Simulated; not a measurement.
# Cs4Lu4Cd4Te12, a composed functional: a self-consistent calculation at fixed positions

Program: an electronic-structure code (development build), plane waves with its own PAW datasets. The cell is disordered. It was generated, and needn't be a real material.

## Input

Lengths are in Å, energies in eV and positions fractional. Keys for the starting density, mixing and convergence are left out.

```yaml
crystal:
  lattice:
    - [8.630951, 0.669907, 0.76772]
    - [-0.811436, 9.679846, 1.179149]
    - [-2.609317, 0.606872, 10.47966]
  atoms:
    - { symbol: Cs, position: [0.883868, 0.993546, 0.385708] }
    - { symbol: Cs, position: [0.641434, 0.631669, 0.523999] }
    - { symbol: Cs, position: [0.974309, 0.16025, 0.018494] }
    - { symbol: Cs, position: [0.4974, 0.89221, 0.157284] }
    - { symbol: Lu, position: [0.471133, 0.005974, 0.498555] }
    - { symbol: Lu, position: [0.286256, 0.479062, 0.85314] }
    - { symbol: Lu, position: [0.798921, 0.090418, 0.700235] }
    - { symbol: Lu, position: [0.439166, 0.49301, 0.226674] }
    - { symbol: Cd, position: [0.077247, 0.697607, 0.615557] }
    - { symbol: Cd, position: [0.184337, 0.696883, 0.028043] }
    - { symbol: Cd, position: [0.163774, 0.121618, 0.597514] }
    - { symbol: Cd, position: [0.296154, 0.078833, 0.865025] }
    - { symbol: Te, position: [0.857993, 0.492587, 0.830034] }
    - { symbol: Te, position: [0.58561, 0.818752, 0.777223] }
    - { symbol: Te, position: [0.660517, 0.616394, 0.017235] }
    - { symbol: Te, position: [0.402961, 0.333267, 0.577836] }
    - { symbol: Te, position: [0.557423, 0.23744, 0.977004] }
    - { symbol: Te, position: [0.304153, 0.187655, 0.239723] }
    - { symbol: Te, position: [0.067495, 0.47186, 0.220287] }
    - { symbol: Te, position: [0.760373, 0.348877, 0.191107] }
    - { symbol: Te, position: [0.668274, 0.291204, 0.443513] }
    - { symbol: Te, position: [0.901974, 0.795178, 0.11841] }
    - { symbol: Te, position: [0.229947, 0.788978, 0.38226] }
    - { symbol: Te, position: [0.928113, 0.783383, 0.822979] }
kpoints:
  mp_grid: { grid: [2, 2, 2], shift: [0.5, 0.0, 0.0] }
magnetization:
  spin_polarized: false
scf:
  occupations: { method: fermi_dirac }
  lower_state_search: "off"
hamiltonian:
  pseudopotentials: { kind: paw }
  xc:
    exchange: { pbe: { weight: 1.0, kappa: 0.968, mu: 0.1841 } }
    correlation: { pbe: { weight: 1.0, beta: 0.0565 } }
basis:
  ecutwfc: 420
```

## Result

- Free energy: -197733.9674 eV per cell, -8238.9153 eV per atom (its zero depends on the PAW datasets)
- Energy extrapolated to zero smearing: -197733.6993 eV per cell
- Valence electrons: 408
- k-points at the start of the run: 4
- Spin: not polarised

Electrons near each atom are the smooth valence density's integral over a sphere (radii in Å: Cs 1.40, Lu 1.40, Cd 1.40, Te 1.40). The spheres may overlap, only waves up to 11 Å⁻¹ are summed, and the values aren't ionic charges.

| Atom | Electrons |
|---|---|
| Cs 1 | 6.71 |
| Cs 2 | 6.71 |
| Cs 3 | 6.73 |
| Cs 4 | 6.72 |
| Lu 5 | 22.69 |
| Lu 6 | 22.54 |
| Lu 7 | 22.66 |
| Lu 8 | 22.68 |
| Cd 9 | 18.64 |
| Cd 10 | 18.73 |
| Cd 11 | 18.68 |
| Cd 12 | 18.65 |
| Te 13 | 14.05 |
| Te 14 | 14.10 |
| Te 15 | 14.07 |
| Te 16 | 14.05 |
| Te 17 | 14.05 |
| Te 18 | 14.08 |
| Te 19 | 14.02 |
| Te 20 | 14.11 |
| Te 21 | 14.15 |
| Te 22 | 14.06 |
| Te 23 | 14.06 |
| Te 24 | 14.09 |

Long-wave Fourier components of the smooth valence density, as its integral over the cell times exp(-iG·r), in electrons:

| h k l | d, Å | Re | Im |
|---|---|---|---|
| 0 0 1 | 10.489 | 14.9 | 20.6 |
| 0 1 0 | 9.597 | -9.35 | -4.32 |
| 1 0 0 | 8.588 | -21.5 | -25.7 |
| 0 1 1 | 7.888 | -58.9 | 60.2 |
| 1 0 -1 | 7.209 | 23.5 | -12.9 |
| 1 1 0 | 6.512 | 3.44 | 48.0 |
| 0 1 -1 | 6.479 | -42.1 | -11.1 |
| 1 -1 0 | 6.293 | -3.78 | -39.1 |
| 1 0 1 | 6.195 | 6.73 | 27.8 |
| 1 -1 -1 | 6.080 | 28.5 | -6.67 |
| 1 1 1 | 5.573 | -17.1 | -22.2 |
| 1 1 -1 | 5.493 | 8.47 | 33.4 |
| 0 0 2 | 5.245 | -7.63 | -13.8 |
| 0 1 2 | 5.034 | 25.0 | 3.56 |

This state isn't known to be the ground state.
